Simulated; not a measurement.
# Cs2Y2Cd2Se6, a composed functional: a self-consistent calculation at fixed positions

Program: an electronic-structure code (development build), plane waves with its own PAW datasets. The cell is strained, with displaced atoms. It was generated, and needn't be a real material.

## Input

Lengths are in Å, energies in eV and positions fractional. Keys for the starting density, mixing and convergence are left out.

```yaml
crystal:
  lattice:
    - [4.095968, -0.001891, -0.027964]
    - [2.051512, -7.817934, -0.0652]
    - [0.072994, -0.071644, -10.844682]
  atoms:
    - { symbol: Cs, position: [0.738901, 0.530518, 0.747608] }
    - { symbol: Cs, position: [0.271227, 0.456507, 0.250745] }
    - { symbol: "Y", position: [0.906902, 0.001186, 0.010477] }
    - { symbol: "Y", position: [0.945915, 0.00266, 0.491323] }
    - { symbol: Cd, position: [0.45265, 0.083282, 0.765657] }
    - { symbol: Cd, position: [0.559984, 0.9292, 0.254359] }
    - { symbol: Se, position: [0.400101, 0.265593, 0.9586] }
    - { symbol: Se, position: [0.657974, 0.757692, 0.449775] }
    - { symbol: Se, position: [0.590484, 0.789052, 0.045865] }
    - { symbol: Se, position: [0.325034, 0.251837, 0.538004] }
    - { symbol: Se, position: [0.062256, 0.86491, 0.780033] }
    - { symbol: Se, position: [0.942758, 0.089857, 0.246189] }
kpoints:
  mp_grid: { grid: [5, 3, 2], shift: [0.5, 0.0, 0.5] }
magnetization:
  spin_polarized: false
scf:
  occupations: { method: fermi_dirac }
  lower_state_search: "off"
hamiltonian:
  pseudopotentials: { kind: paw }
  xc:
    exchange: { pbe: { weight: 1.0, kappa: 1.145, mu: 0.1279 } }
    correlation: lda
basis:
  ecutwfc: 420
```

## Result

- Free energy: -68205.1990 eV per cell, -5683.7666 eV per atom (its zero depends on the PAW datasets)
- Energy extrapolated to zero smearing: -68205.1990 eV per cell
- Valence electrons: 176
- k-points at the start of the run: 15
- Spin: not polarised

Electrons near each atom are the smooth valence density's integral over a sphere (radii in Å: Cs 1.40, Y 1.40, Cd 1.40, Se 1.40). The spheres may overlap, only waves up to 11 Å⁻¹ are summed, and the values aren't ionic charges.

| Atom | Electrons |
|---|---|
| Cs 1 | 6.72 |
| Cs 2 | 6.71 |
| Y 3 | 9.17 |
| Y 4 | 8.90 |
| Cd 5 | 18.83 |
| Cd 6 | 19.21 |
| Se 7 | 15.15 |
| Se 8 | 15.21 |
| Se 9 | 15.31 |
| Se 10 | 15.08 |
| Se 11 | 15.17 |
| Se 12 | 15.50 |

Long-wave Fourier components of the smooth valence density, as its integral over the cell times exp(-iG·r), in electrons:

| h k l | d, Å | Re | Im |
|---|---|---|---|
| 0 0 1 | 10.843 | 4.56 | -3.09 |
| 0 1 0 | 7.816 | 63.0 | 0.73 |
| 0 1 1 | 6.381 | 15.7 | -5.73 |
| 0 1 -1 | 6.302 | -5.91 | 7.11 |
| 0 0 2 | 5.422 | -9.05 | 9.76 |
| 0 1 2 | 4.483 | -24.2 | 1.50 |
| 0 1 -2 | 4.428 | -18.1 | -7.01 |
| 1 1 0 | 3.963 | -34.0 | 13.2 |
| 1 0 0 | 3.961 | -28.5 | 5.68 |
| 0 2 0 | 3.908 | -5.96 | 10.1 |
| 1 1 1 | 3.742 | -5.08 | 5.70 |
| 1 0 1 | 3.732 | 13.4 | 0.32 |
| 1 0 -1 | 3.709 | -27.5 | 0.23 |
| 1 1 -1 | 3.702 | 18.7 | 5.18 |

This state isn't known to be the ground state.
